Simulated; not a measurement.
# Si2CaZn2, PBE: a self-consistent calculation at fixed positions

Program: an electronic-structure code (development build), plane waves with its own PAW datasets. The cell is a known structure type with other elements put in, at an estimated volume. It was generated, and needn't be a real material.

## Input

Lengths are in Å, energies in eV and positions fractional. Keys for the starting density, mixing and convergence are left out.

```yaml
crystal:
  lattice:
    - [0.0, 4.110478, 0.0]
    - [4.110478, 0.0, 0.0]
    - [2.055239, 2.055239, -5.296756]
  atoms:
    - { symbol: Si, position: [0.386, 0.386, 0.228] }
    - { symbol: Si, position: [0.614, 0.614, 0.772] }
    - { symbol: Ca, position: [0.0, 0.0, 0.0] }
    - { symbol: Zn, position: [0.75, 0.25, 0.5] }
    - { symbol: Zn, position: [0.25, 0.75, 0.5] }
kpoints:
  mp_grid: { grid: [5, 5, 4], shift: [0.0, 0.0, 0.0] }
magnetization:
  spin_polarized: false
scf:
  occupations: { method: fermi_dirac }
  lower_state_search: "off"
hamiltonian:
  pseudopotentials: { kind: paw }
  xc: pbe
basis:
  ecutwfc: 420
```

## Result

- Free energy: -9727.9545 eV per cell, -1945.5909 eV per atom (its zero depends on the PAW datasets)
- Energy extrapolated to zero smearing: -9727.9290 eV per cell
- Valence electrons: 42
- k-points at the start of the run: 33
- Spin: not polarised

Electrons near each atom are the smooth valence density's integral over a sphere (radii in Å: Si 1.40, Ca 1.40, Zn 1.40). The spheres may overlap, only waves up to 11 Å⁻¹ are summed, and the values aren't ionic charges.

| Atom | Electrons |
|---|---|
| Si 1 | 3.48 |
| Si 2 | 3.48 |
| Ca 3 | 8.49 |
| Zn 4 | 11.43 |
| Zn 5 | 11.43 |

Long-wave Fourier components of the smooth valence density, as its integral over the cell times exp(-iG·r), in electrons:

| h k l | d, Å | Re | Im |
|---|---|---|---|
| 0 0 1 | 5.297 | -12.3 | 0.00 |
| 0 1 0 | 3.832 | 3.88 | 0.00 |
| 0 1 1 | 3.832 | 3.88 | 0.00 |
| 1 0 0 | 3.832 | 3.88 | 0.00 |
| 1 0 1 | 3.832 | 3.88 | 0.00 |
| 1 1 1 | 2.906 | -9.24 | 0.00 |
| 1 -1 0 | 2.906 | -9.24 | 0.00 |
| 0 1 2 | 2.679 | 5.90 | 0.00 |
| 0 1 -1 | 2.679 | 5.90 | 0.00 |
| 1 0 2 | 2.679 | 5.90 | 0.00 |
| 1 0 -1 | 2.679 | 5.90 | 0.00 |
| 0 0 2 | 2.648 | 19.2 | 0.00 |
| 1 1 0 | 2.548 | 20.2 | 0.00 |
| 1 1 2 | 2.548 | 20.2 | 0.00 |

This state isn't known to be the ground state.
